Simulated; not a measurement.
# Lu, B3LYP: a self-consistent calculation at fixed positions

Program: an electronic-structure code (development build), plane waves with its own PAW datasets. The system is an isolated atom, molecule or cluster in a periodic box.

## Input

Lengths are in Å, energies in eV and positions fractional. Keys for the starting density, mixing and convergence are left out.

```yaml
crystal:
  lattice:
    - [7.700491, 0.0, 0.0]
    - [0.0, 7.484955, 0.0]
    - [0.0, 0.0, 8.085562]
  atoms:
    - { symbol: Lu, position: [0.5, 0.5, 0.5], spin: 1.0 }
kpoints:
  mp_grid: { grid: [1, 1, 1], shift: [0, 0, 0] }
magnetization:
  spin_polarized: true
scf:
  occupations: { method: fermi_dirac, width: 0.0688 }
hamiltonian:
  pseudopotentials: { kind: paw }
  xc: b3lyp
basis:
  ecutwfc: 420
```

## Result

- Free energy: -14741.3820 eV per cell, -14741.3820 eV per atom (its zero depends on the PAW datasets)
- Energy extrapolated to zero smearing: -14741.3820 eV per cell
- Valence electrons: 25
- k-points at the start of the run: 1
- Spin: collinear
- Total spin moment of the cell: about 1.0 μB

Electrons near each atom are the smooth valence density's integral over a sphere (radii in Å: Lu 1.40). The spheres may overlap, only waves up to 11 Å⁻¹ are summed, and the values aren't ionic charges. The spin moments are the program's own, from other spheres that don't overlap.

| Atom | Electrons | Spin moment, μB |
|---|---|---|
| Lu 1 | 22.69 | 0.97 |

Long-wave Fourier components of the smooth valence density, as its integral over the cell times exp(-iG·r), in electrons:

| h k l | d, Å | Re | Im |
|---|---|---|---|
| 0 0 1 | 8.086 | -23.3 | 0.00 |
| 1 0 0 | 7.700 | -23.0 | 0.00 |
| 0 1 0 | 7.485 | -22.9 | 0.00 |
| 1 0 1 | 5.576 | 21.7 | 0.00 |
| 1 0 -1 | 5.576 | 21.7 | 0.00 |
| 0 1 1 | 5.493 | 21.6 | 0.00 |
| 0 1 -1 | 5.493 | 21.6 | 0.00 |
| 1 1 0 | 5.367 | 21.4 | 0.00 |
| 1 -1 0 | 5.367 | 21.4 | 0.00 |
| 1 1 1 | 4.472 | -20.4 | 0.00 |
| 1 1 -1 | 4.472 | -20.4 | 0.00 |
| 1 -1 1 | 4.472 | -20.4 | 0.00 |
| 1 -1 -1 | 4.472 | -20.4 | 0.00 |
| 0 0 2 | 4.043 | 19.9 | 0.00 |

This state isn't known to be the ground state.
